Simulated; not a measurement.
# La3Ni2N3B2, a composed functional: a self-consistent calculation at fixed positions

Program: an electronic-structure code (development build), plane waves with its own PAW datasets. The cell matches entry 1535288 of the Crystallography Open Database, at 0.966 times its volume per atom.

## Input

Lengths are in Å, energies in eV and positions fractional. Keys for the starting density, mixing and convergence are left out.

```yaml
crystal:
  lattice:
    - [-1.84318936, 1.84318936, 10.16237601]
    - [1.84318936, -1.84318936, 10.16237601]
    - [1.84318936, 1.84318936, -10.16237601]
  atoms:
    - { symbol: La, position: [0.37054, 0.37054, 0.0] }
    - { symbol: La, position: [0.62946, 0.62946, 0.0] }
    - { symbol: Ni, position: [0.25, 0.75, 0.5] }
    - { symbol: Ni, position: [0.75, 0.25, 0.5] }
    - { symbol: "N", position: [0.1242, 0.1242, 0.0] }
    - { symbol: "N", position: [0.8758, 0.8758, 0.0] }
    - { symbol: La, position: [0.0, 0.0, 0.0] }
    - { symbol: "N", position: [0.5, 0.5, 0.0] }
    - { symbol: B, position: [0.1937, 0.1937, 0.0] }
    - { symbol: B, position: [0.8063, 0.8063, 0.0] }
kpoints:
  mp_grid: { grid: [5, 5, 7], shift: [0.0, 0.0, 0.5] }
magnetization:
  spin_polarized: false
scf:
  occupations: { method: fermi_dirac }
  lower_state_search: "off"
hamiltonian:
  pseudopotentials: { kind: paw }
  xc: { exchange: rpbe, correlation: lda }
basis:
  ecutwfc: 420
```

## Result

- Free energy: -32231.2153 eV per cell, -3223.1215 eV per atom (its zero depends on the PAW datasets)
- Energy extrapolated to zero smearing: -32231.1378 eV per cell
- Valence electrons: 90
- k-points at the start of the run: 54
- Spin: not polarised

Electrons near each atom are the smooth valence density's integral over a sphere (radii in Å: La 1.40, Ni 1.38, N 1.02, B 1.15). The spheres may overlap, only waves up to 11 Å⁻¹ are summed, and the values aren't ionic charges.

| Atom | Electrons |
|---|---|
| La 1 | 8.39 |
| La 2 | 8.39 |
| Ni 3 | 18.03 |
| Ni 4 | 18.03 |
| N 5 | 5.16 |
| N 6 | 5.16 |
| La 7 | 8.38 |
| N 8 | 4.82 |
| B 9 | 3.57 |
| B 10 | 3.57 |

Long-wave Fourier components of the smooth valence density, as its integral over the cell times exp(-iG·r), in electrons:

| h k l | d, Å | Re | Im |
|---|---|---|---|
| 1 1 -1 | 10.162 | -25.5 | 0.00 |
| 2 2 -2 | 5.081 | 21.5 | 0.00 |
| 0 1 0 | 3.627 | 0.80 | 0.00 |
| 0 1 -1 | 3.627 | 0.80 | 0.00 |
| 1 0 0 | 3.627 | 0.80 | 0.00 |
| 1 0 -1 | 3.627 | 0.80 | 0.00 |
| 3 3 -3 | 3.388 | -16.9 | 0.00 |
| 2 1 -2 | 3.238 | 0.03 | 0.00 |
| 1 2 -2 | 3.238 | 0.03 | 0.00 |
| 1 2 -1 | 3.238 | 0.03 | 0.00 |
| 2 1 -1 | 3.238 | 0.03 | 0.00 |
| 2 3 -3 | 2.731 | 1.82 | 0.00 |
| 3 2 -3 | 2.731 | 1.82 | 0.00 |
| 3 2 -2 | 2.731 | 1.82 | 0.00 |

This state isn't known to be the ground state.
